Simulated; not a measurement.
# Rh8Sn4, r2SCAN +U: a self-consistent calculation at fixed positions

Program: an electronic-structure code (development build), plane waves with its own PAW datasets. The cell is strained, with displaced atoms. It was generated, and needn't be a real material.

## Input

Lengths are in Å, energies in eV and positions fractional. Keys for the starting density, mixing and convergence are left out.

```yaml
crystal:
  lattice:
    - [5.461188, 0.03931, -0.044987]
    - [0.030059, 4.152251, -0.00809]
    - [-0.066902, -0.015733, 8.144371]
  atoms:
    - { symbol: Rh, position: [0.02596, 0.255678, 0.201574] }
    - { symbol: Rh, position: [0.46542, 0.74575, 0.696025] }
    - { symbol: Rh, position: [0.549858, 0.248363, 0.288822] }
    - { symbol: Rh, position: [0.967526, 0.739892, 0.807395] }
    - { symbol: Rh, position: [0.147034, 0.278505, 0.573827] }
    - { symbol: Rh, position: [0.340641, 0.751737, 0.082538] }
    - { symbol: Rh, position: [0.664332, 0.217168, 0.934045] }
    - { symbol: Rh, position: [0.835661, 0.752965, 0.406724] }
    - { symbol: Sn, position: [0.705859, 0.197203, 0.590529] }
    - { symbol: Sn, position: [0.796396, 0.726529, 0.125897] }
    - { symbol: Sn, position: [0.223128, 0.264211, 0.883647] }
    - { symbol: Sn, position: [0.283859, 0.748504, 0.38922] }
kpoints:
  mp_grid: { grid: [4, 4, 3], shift: [0.5, 0.0, 0.0] }
magnetization:
  spin_polarized: false
scf:
  occupations: { method: gaussian, width: 0.0731 }
  lower_state_search: "off"
hamiltonian:
  pseudopotentials: { kind: paw }
  xc: r2scan
  hubbard:
    projectors: all-electron-ortho-atomic
    sites: [{ species: Rh, l: d, u_eff: 1.89 }]
basis:
  ecutwfc: 500
```

## Result

- Free energy: -75469.0807 eV per cell, -6289.0901 eV per atom (its zero depends on the PAW datasets)
- Energy extrapolated to zero smearing: -75469.0702 eV per cell
- Valence electrons: 192
- k-points at the start of the run: 24
- Spin: not polarised

Electrons near each atom are the smooth valence density's integral over a sphere (radii in Å: Rh 1.40, Sn 1.40). The spheres may overlap, only waves up to 11 Å⁻¹ are summed, and the values aren't ionic charges.

| Atom | Electrons |
|---|---|
| Rh 1 | 16.55 |
| Rh 2 | 16.43 |
| Rh 3 | 16.51 |
| Rh 4 | 16.39 |
| Rh 5 | 16.54 |
| Rh 6 | 16.52 |
| Rh 7 | 16.45 |
| Rh 8 | 16.79 |
| Sn 9 | 12.67 |
| Sn 10 | 12.92 |
| Sn 11 | 12.66 |
| Sn 12 | 12.65 |

Eigenvalues of the Hubbard occupation matrices (for one spin):

- Rh 1 4d: 0.81 0.82 0.86 0.88 0.90
- Rh 2 4d: 0.79 0.84 0.87 0.88 0.89
- Rh 3 4d: 0.79 0.81 0.87 0.89 0.91
- Rh 4 4d: 0.77 0.82 0.88 0.90 0.90
- Rh 5 4d: 0.80 0.83 0.87 0.88 0.91
- Rh 6 4d: 0.80 0.84 0.85 0.88 0.91
- Rh 7 4d: 0.79 0.82 0.87 0.88 0.91
- Rh 8 4d: 0.80 0.84 0.86 0.89 0.92

Long-wave Fourier components of the smooth valence density, as the integral over the cell of the density times exp(-iG·r), in electrons:

| h k l | d, Å | Re | Im |
|---|---|---|---|
| 0 0 1 | 8.143 | 0.08 | -5.75 |
| 1 0 0 | 5.460 | 1.17 | 2.59 |
| 1 0 -1 | 4.570 | -7.35 | 0.50 |
| 1 0 1 | 4.501 | 3.10 | -1.06 |
| 0 1 0 | 4.152 | 0.02 | 0.99 |
| 0 0 2 | 4.072 | -6.89 | -0.26 |
| 0 1 -1 | 3.704 | -0.32 | -1.65 |
| 0 1 1 | 3.693 | -0.21 | 0.85 |
| 1 1 0 | 3.328 | -2.78 | 5.90 |
| 1 0 -2 | 3.290 | 3.82 | -3.46 |
| 1 -1 0 | 3.282 | -6.57 | 6.47 |
| 1 0 2 | 3.239 | -6.34 | 2.69 |
| 1 1 -1 | 3.095 | 7.47 | 3.45 |
| 1 1 1 | 3.067 | 1.76 | -2.77 |

This state isn't known to be the ground state.
